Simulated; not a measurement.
# Zn6As4, PBEsol with spin-orbit coupling: a self-consistent calculation at fixed positions

Program: an electronic-structure code (development build), plane waves with its own PAW datasets. The cell is strained, with displaced atoms. It was generated, and needn't be a real material.

## Input

Lengths are in Å, energies in eV and positions fractional. Keys for the starting density, mixing and convergence are left out.

```yaml
crystal:
  lattice:
    - [5.962009, 0.001296, -0.001687]
    - [0.001296, 5.972279, 0.002069]
    - [-0.001687, 0.002069, 5.966167]
  atoms:
    - { symbol: Zn, position: [0.993576, 0.503873, 0.502337] }
    - { symbol: Zn, position: [0.994728, 0.488818, 0.996344] }
    - { symbol: Zn, position: [0.487317, 0.989333, 0.490446] }
    - { symbol: Zn, position: [0.001834, 0.982506, 0.506486] }
    - { symbol: Zn, position: [0.482918, 0.988864, 0.99559] }
    - { symbol: Zn, position: [0.491127, 0.490916, 0.000306] }
    - { symbol: As, position: [0.249641, 0.247187, 0.248069] }
    - { symbol: As, position: [0.243648, 0.767852, 0.745953] }
    - { symbol: As, position: [0.745613, 0.75705, 0.262115] }
    - { symbol: As, position: [0.750259, 0.249264, 0.737072] }
kpoints:
  mp_grid: { grid: [3, 3, 3], shift: [0.5, 0.0, 0.5] }
magnetization:
  noncollinear: true
  spin_orbit: true
scf:
  occupations: { method: fermi_dirac }
hamiltonian:
  pseudopotentials: { kind: paw_fr }
  xc: pbesol
basis:
  ecutwfc: 420
```

## Result

- Free energy: -38937.5027 eV per cell, -3893.7503 eV per atom (its zero depends on the PAW datasets)
- Energy extrapolated to zero smearing: -38937.4703 eV per cell
- Valence electrons: 132
- k-points at the start of the run: 14
- Spin: spinor wavefunctions, with every site's spin moment under 0.01 μB

Electrons near each atom are the smooth valence density's integral over a sphere (radii in Å: Zn 1.40, As 1.40). The spheres may overlap, only waves up to 11 Å⁻¹ are summed, and the values aren't ionic charges.

| Atom | Electrons |
|---|---|
| Zn 1 | 11.24 |
| Zn 2 | 11.16 |
| Zn 3 | 11.30 |
| Zn 4 | 11.33 |
| Zn 5 | 11.24 |
| Zn 6 | 11.17 |
| As 7 | 14.17 |
| As 8 | 14.22 |
| As 9 | 14.16 |
| As 10 | 14.12 |

Long-wave Fourier components of the smooth valence density, as its integral over the cell times exp(-iG·r), in electrons:

| h k l | d, Å | Re | Im |
|---|---|---|---|
| 0 1 0 | 5.972 | 2.33 | 1.43 |
| 0 0 1 | 5.966 | -2.27 | 0.46 |
| 1 0 0 | 5.962 | 0.31 | -1.91 |
| 0 1 1 | 4.222 | -19.3 | -2.54 |
| 1 1 0 | 4.220 | -19.2 | -3.13 |
| 0 1 -1 | 4.219 | -19.3 | -3.32 |
| 1 -1 0 | 4.218 | -19.3 | -3.02 |
| 1 0 -1 | 4.218 | -19.3 | -4.41 |
| 1 0 1 | 4.216 | -19.3 | -0.59 |
| 1 -1 -1 | 3.446 | -1.73 | 45.0 |
| 1 1 1 | 3.446 | 0.32 | 43.0 |
| 1 1 -1 | 3.445 | -1.11 | -44.9 |
| 1 -1 1 | 3.443 | 2.78 | -41.5 |
| 0 2 0 | 2.986 | 10.0 | 8.56 |

This state isn't known to be the ground state.
